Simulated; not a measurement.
# MnCr2, r2SCAN: a self-consistent calculation at fixed positions

Program: an electronic-structure code (development build), plane waves with its own PAW datasets. The cell is a known structure type with other elements put in, at an estimated volume. It was generated, and needn't be a real material.

## Input

Lengths are in Å, energies in eV and positions fractional. Keys for the starting density, mixing and convergence are left out.

```yaml
crystal:
  lattice:
    - [3.030762, 0.0, 0.0]
    - [-1.515381, 2.62472, 0.0]
    - [0.0, 0.0, 4.9687]
  atoms:
    - { symbol: Mn, position: [0.0, 0.0, 0.0] }
    - { symbol: Cr, position: [0.33333, 0.66667, 0.25] }
    - { symbol: Cr, position: [0.66667, 0.33333, 0.75] }
kpoints:
  mp_grid: { grid: [7, 7, 4], shift: [0.0, 0.0, 0.0] }
magnetization:
  spin_polarized: false
scf:
  occupations: { method: fermi_dirac }
  lower_state_search: "off"
hamiltonian:
  pseudopotentials: { kind: paw }
  xc: r2scan
basis:
  ecutwfc: 500
```

## Result

- Free energy: -10664.9246 eV per cell, -3554.9749 eV per atom (its zero depends on the PAW datasets)
- Energy extrapolated to zero smearing: -10664.8783 eV per cell
- Valence electrons: 43
- k-points at the start of the run: 28
- Spin: not polarised

Electrons near each atom are the smooth valence density's integral over a sphere (radii in Å: Mn 1.40, Cr 1.40). The spheres may overlap, only waves up to 11 Å⁻¹ are summed, and the values aren't ionic charges.

| Atom | Electrons |
|---|---|
| Mn 1 | 16.16 |
| Cr 2 | 13.90 |
| Cr 3 | 13.90 |

Long-wave Fourier components of the smooth valence density, as its integral over the cell times exp(-iG·r), in electrons:

| h k l | d, Å | Re | Im |
|---|---|---|---|
| 0 0 1 | 4.969 | 13.0 | 0.00 |
| 0 1 0 | 2.625 | 1.11 | 0.00 |
| 1 0 0 | 2.625 | 1.11 | 0.00 |
| 1 -1 0 | 2.625 | 1.11 | 0.00 |
| 0 0 2 | 2.484 | -7.18 | 0.00 |
| 0 1 1 | 2.321 | 21.8 | 0.00 |
| 0 1 -1 | 2.321 | -4.64 | 0.00 |
| 1 0 1 | 2.321 | -4.64 | 0.00 |
| 1 0 -1 | 2.321 | 21.8 | 0.00 |
| 1 -1 1 | 2.321 | 21.8 | 0.00 |
| 1 -1 -1 | 2.321 | -4.64 | 0.00 |
| 0 1 2 | 1.804 | 12.5 | 0.00 |
| 0 1 -2 | 1.804 | 12.4 | 0.00 |
| 1 0 2 | 1.804 | 12.4 | 0.00 |

This state isn't known to be the ground state.
